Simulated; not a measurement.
# O2NaTl, PBE: a self-consistent calculation at fixed positions

Program: an electronic-structure code (development build), plane waves with its own PAW datasets. The cell matches entry 1538285 of the Crystallography Open Database, at 1.006 times its volume per atom.

## Input

Lengths are in Å, energies in eV and positions fractional. Keys for the starting density, mixing and convergence are left out.

```yaml
crystal:
  lattice:
    - [1.678065, 2.906488, 0.0]
    - [-1.678065, 2.906488, 0.0]
    - [0.0, -1.937659, 5.510064]
  atoms:
    - { symbol: O, position: [0.25, 0.25, 0.75], spin: 0.25 }
    - { symbol: O, position: [0.75, 0.75, 0.25], spin: 0.25 }
    - { symbol: Na, position: [0.5, 0.5, 0.5], spin: 0.25 }
    - { symbol: Tl, position: [0.0, 0.0, 0.0], spin: 0.25 }
kpoints:
  mp_grid: { grid: [6, 6, 3], shift: [0.5, 0.5, 0.0] }
magnetization:
  spin_polarized: true
scf:
  occupations: { method: fermi_dirac, width: 0.0304 }
hamiltonian:
  pseudopotentials: { kind: paw }
  xc: pbe
basis:
  ecutwfc: 420
total_charge: -1.0
```

## Result

- Free energy: -14054.6531 eV per cell, -3513.6633 eV per atom (its zero depends on the PAW datasets)
- Energy extrapolated to zero smearing: -14054.6496 eV per cell
- Valence electrons: 35
- k-points at the start of the run: 33
- Spin: collinear, with every site's spin moment under 0.01 μB

Electrons near each atom are the smooth valence density's integral over a sphere (radii in Å: O 0.95, Na 1.40, Tl 1.40). The spheres may overlap, only waves up to 11 Å⁻¹ are summed, and the values aren't ionic charges.

| Atom | Electrons |
|---|---|
| O 1 | 5.67 |
| O 2 | 5.67 |
| Na 3 | 8.61 |
| Tl 4 | 11.50 |

Long-wave Fourier components of the smooth valence density, as its integral over the cell times exp(-iG·r), in electrons:

| h k l | d, Å | Re | Im |
|---|---|---|---|
| 0 0 1 | 5.510 | 2.47 | 0.00 |
| 0 1 0 | 2.863 | 0.08 | 0.00 |
| 1 0 0 | 2.863 | 0.08 | 0.00 |
| 1 1 -1 | 2.863 | 0.08 | 0.00 |
| 0 0 2 | 2.755 | 4.18 | 0.00 |
| 0 1 -1 | 2.742 | 4.12 | 0.00 |
| 1 0 -1 | 2.742 | 4.12 | 0.00 |
| 1 1 0 | 2.742 | 4.12 | 0.00 |
| 0 1 1 | 2.377 | 18.7 | 0.00 |
| 1 0 1 | 2.377 | 18.7 | 0.00 |
| 1 1 -2 | 2.377 | 18.6 | 0.00 |
| 0 1 -2 | 2.183 | -1.12 | 0.00 |
| 1 1 1 | 2.183 | -1.12 | 0.00 |
| 1 0 -2 | 2.183 | -1.12 | 0.00 |

This state isn't known to be the ground state.
